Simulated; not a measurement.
# HoRh2B2, PBE +U: a self-consistent calculation at fixed positions

Program: an electronic-structure code (development build), plane waves with its own PAW datasets. The cell is a known structure type with other elements put in, at an estimated volume. It was generated, and needn't be a real material.

## Input

Lengths are in Å, energies in eV and positions fractional. Keys for the starting density, mixing and convergence are left out.

```yaml
crystal:
  lattice:
    - [0.0, 3.70473976, 0.0]
    - [3.70473976, 0.0, 0.0]
    - [1.85236988, 1.85236988, -4.56287386]
  atoms:
    - { symbol: Ho, position: [0.0, 0.0, 0.0] }
    - { symbol: Rh, position: [0.75, 0.25, 0.5] }
    - { symbol: Rh, position: [0.25, 0.75, 0.5] }
    - { symbol: B, position: [0.377, 0.377, 0.246] }
    - { symbol: B, position: [0.623, 0.623, 0.754] }
kpoints:
  mp_grid: { grid: [5, 5, 4], shift: [0.0, 0.0, 0.0] }
magnetization:
  spin_polarized: true
scf:
  occupations: { method: fermi_dirac }
hamiltonian:
  pseudopotentials: { kind: paw }
  xc: pbe
  hubbard:
    projectors: all-electron-ortho-atomic
    sites: [{ species: Ho, l: f, u_eff: 3.06 }]
basis:
  ecutwfc: 420
```

## Result

- Free energy: -24439.4318 eV per cell, -4887.8864 eV per atom (its zero depends on the PAW datasets)
- Energy extrapolated to zero smearing: -24439.3925 eV per cell
- Valence electrons: 61
- k-points at the start of the run: 51 (the crystal's symmetry wasn't imposed)
- Spin: collinear
- Total spin moment of the cell: about 4.0 μB

Electrons near each atom are the smooth valence density's integral over a sphere (radii in Å: Ho 1.40, Rh 1.40, B 1.15). The spheres may overlap, only waves up to 11 Å⁻¹ are summed, and the values aren't ionic charges. The spin moments are the program's own, from other spheres that don't overlap.

| Atom | Electrons | Spin moment, μB |
|---|---|---|
| Ho 1 | 18.96 | 3.97 |
| Rh 2 | 16.85 | 0.01 |
| Rh 3 | 16.85 | 0.01 |
| B 4 | 2.94 | 0.00 |
| B 5 | 2.94 | 0.00 |

Eigenvalues of the Hubbard occupation matrices (spin up; spin down):

- Ho 1 4f: 1.00 1.00 1.00 1.00 1.00 1.00 1.00; 0.01 0.01 0.02 0.04 1.00 1.00 1.00

Long-wave Fourier components of the smooth valence density, as its integral over the cell times exp(-iG·r), in electrons:

| h k l | d, Å | Re | Im |
|---|---|---|---|
| 0 0 1 | 4.563 | -10.6 | 0.00 |
| 0 1 0 | 3.433 | 12.3 | 0.00 |
| 0 1 1 | 3.433 | 12.3 | 0.00 |
| 1 0 0 | 3.433 | 12.3 | 0.00 |
| 1 0 1 | 3.433 | 12.3 | 0.00 |
| 1 1 1 | 2.620 | -4.60 | 0.00 |
| 1 -1 0 | 2.620 | -4.59 | 0.00 |
| 0 1 2 | 2.351 | 12.1 | 0.00 |
| 0 1 -1 | 2.351 | 12.1 | 0.00 |
| 1 0 2 | 2.351 | 12.1 | 0.00 |
| 1 0 -1 | 2.351 | 12.1 | 0.00 |
| 0 0 2 | 2.281 | 25.0 | 0.00 |
| 1 1 0 | 2.272 | 26.6 | 0.00 |
| 1 1 2 | 2.272 | 26.6 | 0.00 |

This state isn't known to be the ground state. An open f shell has many self-consistent states, and a run often ends in a higher one.
